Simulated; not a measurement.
# Ca3SiOMg2Sn2Ni4, PBE +U: a self-consistent calculation at fixed positions

Program: an electronic-structure code (development build), plane waves with its own PAW datasets. The cell is a stack of two films. It was generated, and needn't be a real material.

## Input

Lengths are in Å, energies in eV and positions fractional. Keys for the starting density, mixing and convergence are left out.

```yaml
crystal:
  lattice:
    - [4.406744, -0.005526, 0.002204]
    - [-0.005526, 4.411159, -0.007464]
    - [0.005606, -0.018984, 11.185232]
  atoms:
    - { symbol: Ca, position: [0.023854, 0.735564, 0.342153] }
    - { symbol: Ca, position: [0.520371, 0.744973, 0.115124] }
    - { symbol: Ca, position: [0.02842, 0.234901, 0.114424] }
    - { symbol: Si, position: [0.523225, 0.246476, 0.346333] }
    - { symbol: O, position: [0.018769, 0.734532, 0.112049] }
    - { symbol: Mg, position: [0.590031, 0.528067, 0.530664] }
    - { symbol: Mg, position: [0.094272, 0.006711, 0.769702] }
    - { symbol: Sn, position: [0.087932, 0.033682, 0.530346] }
    - { symbol: Sn, position: [0.592305, 0.517716, 0.769785] }
    - { symbol: Ni, position: [0.092572, 0.530971, 0.652724] }
    - { symbol: Ni, position: [0.598805, 0.032485, 0.893893] }
    - { symbol: Ni, position: [0.586176, 0.034683, 0.649583] }
    - { symbol: Ni, position: [0.097007, 0.522461, 0.891839] }
kpoints:
  mp_grid: { grid: [4, 4, 2], shift: [0.5, 0.5, 0.5] }
magnetization:
  spin_polarized: false
scf:
  occupations: { method: fermi_dirac, width: 0.0433 }
  lower_state_search: "off"
hamiltonian:
  pseudopotentials: { kind: paw }
  xc: pbe
  hubbard:
    projectors: all-electron-ortho-atomic
    sites: [{ species: Ni, l: d, u_eff: 6.31 }]
basis:
  ecutwfc: 420
```

## Result

- Free energy: -45900.8391 eV per cell, -3530.8338 eV per atom (its zero depends on the PAW datasets)
- Energy extrapolated to zero smearing: -45900.8229 eV per cell
- Valence electrons: 160
- k-points at the start of the run: 16
- Spin: not polarised

Electrons near each atom are the smooth valence density's integral over a sphere (radii in Å: Ca 1.40, Si 1.40, O 0.95, Mg 1.40, Sn 1.40, Ni 1.38). The spheres may overlap, only waves up to 11 Å⁻¹ are summed, and the values aren't ionic charges.

| Atom | Electrons |
|---|---|
| Ca 1 | 8.71 |
| Ca 2 | 8.71 |
| Ca 3 | 8.70 |
| Si 4 | 3.18 |
| O 5 | 5.71 |
| Mg 6 | 9.34 |
| Mg 7 | 9.38 |
| Sn 8 | 12.55 |
| Sn 9 | 12.56 |
| Ni 10 | 17.98 |
| Ni 11 | 17.60 |
| Ni 12 | 17.97 |
| Ni 13 | 17.59 |

Eigenvalues of the Hubbard occupation matrices (for one spin):

- Ni 10 3d: 0.91 0.92 0.93 0.93 0.95
- Ni 11 3d: 0.91 0.93 0.93 0.94 0.96
- Ni 12 3d: 0.90 0.92 0.93 0.94 0.95
- Ni 13 3d: 0.92 0.92 0.93 0.93 0.96

Long-wave Fourier components of the smooth valence density, as its integral over the cell times exp(-iG·r), in electrons:

| h k l | d, Å | Re | Im |
|---|---|---|---|
| 0 0 1 | 11.185 | -1.26 | 50.6 |
| 0 0 2 | 5.593 | -5.44 | -13.1 |
| 0 1 0 | 4.411 | -0.91 | 9.00 |
| 1 0 0 | 4.407 | 10.0 | -2.12 |
| 0 1 -1 | 4.108 | -9.89 | 3.27 |
| 1 0 1 | 4.101 | -1.98 | -7.62 |
| 0 1 1 | 4.099 | 5.55 | 0.00 |
| 1 0 -1 | 4.099 | 1.23 | 9.95 |
| 0 0 3 | 3.728 | -6.82 | 12.2 |
| 0 1 -2 | 3.469 | 3.20 | -1.05 |
| 1 0 2 | 3.463 | -0.26 | -1.34 |
| 1 0 -2 | 3.460 | 2.03 | 0.20 |
| 0 1 2 | 3.458 | 4.73 | -4.34 |
| 1 -1 0 | 3.122 | -23.3 | 8.52 |

This state isn't known to be the ground state.
